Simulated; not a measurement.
# Ge4Rh4Dy4, r2SCAN: a self-consistent calculation at fixed positions

Program: an electronic-structure code (development build), plane waves with its own PAW datasets. The cell is a known structure type with other elements put in, at an estimated volume. It was generated, and needn't be a real material.

## Input

Lengths are in Å, energies in eV and positions fractional. Keys for the starting density, mixing and convergence are left out.

```yaml
crystal:
  lattice:
    - [6.75812782, 0.0, 0.0]
    - [0.0, 4.22984988, 0.0]
    - [0.0, 0.0, 7.51761515]
  atoms:
    - { symbol: Ge, position: [0.788, 0.25, 0.607] }
    - { symbol: Ge, position: [0.712, 0.75, 0.107] }
    - { symbol: Ge, position: [0.288, 0.25, 0.893] }
    - { symbol: Ge, position: [0.212, 0.75, 0.393] }
    - { symbol: Rh, position: [0.155, 0.25, 0.561] }
    - { symbol: Rh, position: [0.345, 0.75, 0.061] }
    - { symbol: Rh, position: [0.655, 0.25, 0.939] }
    - { symbol: Rh, position: [0.845, 0.75, 0.439] }
    - { symbol: Dy, position: [0.506, 0.25, 0.301] }
    - { symbol: Dy, position: [0.994, 0.75, 0.801] }
    - { symbol: Dy, position: [0.006, 0.25, 0.199] }
    - { symbol: Dy, position: [0.494, 0.75, 0.699] }
kpoints:
  mp_grid: { grid: [3, 4, 3], shift: [0.5, 0.5, 0.0] }
magnetization:
  spin_polarized: false
scf:
  occupations: { method: fermi_dirac }
  lower_state_search: standard
hamiltonian:
  pseudopotentials: { kind: paw }
  xc: r2scan
basis:
  ecutwfc: 500
```

## Result

- Free energy: -85337.9242 eV per cell, -7111.4937 eV per atom (its zero depends on the PAW datasets)
- Energy extrapolated to zero smearing: -85337.3400 eV per cell
- Valence electrons: 204
- k-points at the start of the run: 8
- Spin: not polarised

Electrons near each atom are the smooth valence density's integral over a sphere (radii in Å: Ge 1.40, Rh 1.40, Dy 1.40). The spheres may overlap, only waves up to 11 Å⁻¹ are summed, and the values aren't ionic charges.

| Atom | Electrons |
|---|---|
| Ge 1 | 13.33 |
| Ge 2 | 13.33 |
| Ge 3 | 13.33 |
| Ge 4 | 13.33 |
| Rh 5 | 16.51 |
| Rh 6 | 16.51 |
| Rh 7 | 16.51 |
| Rh 8 | 16.51 |
| Dy 9 | 17.92 |
| Dy 10 | 17.92 |
| Dy 11 | 17.92 |
| Dy 12 | 17.92 |

Long-wave Fourier components of the smooth valence density, as its integral over the cell times exp(-iG·r), in electrons:

| h k l | d, Å | Re | Im |
|---|---|---|---|
| 1 0 1 | 5.026 | -18.0 | 0.00 |
| 1 0 -1 | 5.026 | -18.0 | 0.00 |
| 0 0 2 | 3.759 | -0.53 | 0.00 |
| 0 1 1 | 3.686 | -8.98 | 0.00 |
| 0 1 -1 | 3.686 | 8.98 | 0.00 |
| 2 0 0 | 3.379 | 0.22 | 0.00 |
| 1 0 2 | 3.285 | 10.9 | 0.00 |
| 1 0 -2 | 3.285 | -10.9 | 0.00 |
| 1 1 1 | 3.236 | 3.71 | 0.00 |
| 1 1 -1 | 3.236 | 3.71 | 0.00 |
| 1 -1 1 | 3.236 | -3.71 | 0.00 |
| 1 -1 -1 | 3.236 | -3.71 | 0.00 |
| 2 0 1 | 3.082 | 0.26 | 0.00 |
| 2 0 -1 | 3.082 | -0.26 | 0.00 |

This state isn't known to be the ground state.
